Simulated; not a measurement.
# Hg2Al3Si2, r2SCAN: a self-consistent calculation at fixed positions

Program: an electronic-structure code (development build), plane waves with its own PAW datasets. The cell is a known structure type with other elements put in, then strained and with its atoms displaced. It was generated, and needn't be a real material.

## Input

Lengths are in Å, energies in eV and positions fractional. Keys for the starting density, mixing and convergence are left out.

```yaml
crystal:
  lattice:
    - [0.212924, 3.966544, 0.04046]
    - [4.888953, -1.715014, -0.000698]
    - [1.223468, 0.002174, -6.456585]
  atoms:
    - { symbol: Hg, position: [0.593101, 0.242345, 0.714941] }
    - { symbol: Hg, position: [0.320388, 0.748261, 0.318313] }
    - { symbol: Al, position: [0.957981, 0.971575, 0.002269] }
    - { symbol: Al, position: [0.229721, 0.597452, 0.874961] }
    - { symbol: Al, position: [0.709931, 0.398746, 0.138484] }
    - { symbol: Si, position: [0.102016, 0.215445, 0.353919] }
    - { symbol: Si, position: [0.898753, 0.819188, 0.656066] }
kpoints:
  mp_grid: { grid: [5, 4, 3], shift: [0.5, 0.5, 0.0] }
magnetization:
  spin_polarized: false
scf:
  occupations: { method: fermi_dirac, width: 0.0516 }
  lower_state_search: "off"
hamiltonian:
  pseudopotentials: { kind: paw }
  xc: r2scan
basis:
  ecutwfc: 500
```

## Result

- Free energy: -30551.9058 eV per cell, -4364.5580 eV per atom (its zero depends on the PAW datasets)
- Energy extrapolated to zero smearing: -30551.8965 eV per cell
- Valence electrons: 57
- k-points at the start of the run: 30
- Spin: not polarised

Electrons near each atom are the smooth valence density's integral over a sphere (radii in Å: Hg 1.40, Al 1.40, Si 1.40). The spheres may overlap, only waves up to 11 Å⁻¹ are summed, and the values aren't ionic charges.

| Atom | Electrons |
|---|---|
| Hg 1 | 18.68 |
| Hg 2 | 18.70 |
| Al 3 | 2.08 |
| Al 4 | 2.19 |
| Al 5 | 2.19 |
| Si 6 | 3.35 |
| Si 7 | 3.37 |

Long-wave Fourier components of the smooth valence density, as its integral over the cell times exp(-iG·r), in electrons:

| h k l | d, Å | Re | Im |
|---|---|---|---|
| 0 0 1 | 6.460 | -9.92 | 1.15 |
| 0 1 0 | 4.890 | 1.12 | 0.11 |
| 0 1 1 | 4.296 | 24.0 | -1.31 |
| 1 0 0 | 3.808 | -14.8 | -4.92 |
| 0 1 -1 | 3.595 | -24.3 | -3.62 |
| 1 -1 0 | 3.531 | -18.5 | -5.05 |
| 1 0 1 | 3.359 | -14.5 | -1.84 |
| 0 0 2 | 3.230 | -21.0 | 4.45 |
| 1 -1 -1 | 3.213 | -10.5 | -3.49 |
| 1 0 -1 | 3.208 | 22.5 | 8.91 |
| 1 -1 1 | 2.994 | 20.7 | 2.83 |
| 0 1 2 | 2.956 | -13.6 | 2.63 |
| 1 1 0 | 2.660 | 15.9 | 5.19 |
| 1 1 1 | 2.587 | -19.3 | -3.54 |

This state isn't known to be the ground state.
